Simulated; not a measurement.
# Cr2O2Br2, a composed functional: a self-consistent calculation at fixed positions

Program: an electronic-structure code (development build), plane waves with its own PAW datasets. The cell matches entry 1534386 of the Crystallography Open Database, at 1.005 times its volume per atom.

## Input

Lengths are in Å, energies in eV and positions fractional. Keys for the starting density, mixing and convergence are left out.

```yaml
crystal:
  lattice:
    - [3.869526, 0.0, 0.0]
    - [0.0, 3.23746, 0.0]
    - [0.0, 0.0, 8.374123]
  atoms:
    - { symbol: Cr, position: [0.25, 0.25, 0.102] }
    - { symbol: Cr, position: [0.75, 0.75, 0.898] }
    - { symbol: O, position: [0.25, 0.75, 0.965] }
    - { symbol: O, position: [0.75, 0.25, 0.035] }
    - { symbol: Br, position: [0.25, 0.75, 0.32] }
    - { symbol: Br, position: [0.75, 0.25, 0.68] }
kpoints:
  mp_grid: { grid: [5, 6, 2], shift: [0.0, 0.0, 0.5] }
magnetization:
  spin_polarized: false
scf:
  occupations: { method: fermi_dirac }
  lower_state_search: "off"
hamiltonian:
  pseudopotentials: { kind: paw }
  xc: { exchange: b88, correlation: pbe }
basis:
  ecutwfc: 420
```

## Result

- Free energy: -13495.7972 eV per cell, -2249.2995 eV per atom (its zero depends on the PAW datasets)
- Energy extrapolated to zero smearing: -13495.5725 eV per cell
- Valence electrons: 54
- k-points at the start of the run: 12
- Spin: not polarised

Electrons near each atom are the smooth valence density's integral over a sphere (radii in Å: Cr 1.40, O 0.95, Br 1.40). The spheres may overlap, only waves up to 11 Å⁻¹ are summed, and the values aren't ionic charges.

| Atom | Electrons |
|---|---|
| Cr 1 | 13.87 |
| Cr 2 | 13.87 |
| O 3 | 5.72 |
| O 4 | 5.72 |
| Br 5 | 6.16 |
| Br 6 | 6.16 |

Long-wave Fourier components of the smooth valence density, as its integral over the cell times exp(-iG·r), in electrons:

| h k l | d, Å | Re | Im |
|---|---|---|---|
| 0 0 1 | 8.374 | 26.9 | 0.00 |
| 0 0 2 | 4.187 | 9.87 | 0.00 |
| 1 0 1 | 3.513 | -16.7 | 0.00 |
| 1 0 -1 | 3.513 | 16.7 | 0.00 |
| 0 1 1 | 3.020 | -7.87 | 0.00 |
| 0 1 -1 | 3.020 | 7.87 | 0.00 |
| 1 0 2 | 2.842 | -9.74 | 0.00 |
| 1 0 -2 | 2.842 | 9.74 | 0.00 |
| 0 0 3 | 2.791 | 5.34 | 0.00 |
| 0 1 2 | 2.561 | -22.4 | 0.00 |
| 0 1 -2 | 2.561 | 22.4 | 0.00 |
| 1 1 0 | 2.483 | -4.89 | 0.00 |
| 1 -1 0 | 2.483 | 4.89 | 0.00 |
| 1 1 1 | 2.381 | -6.72 | 0.00 |

This state isn't known to be the ground state.
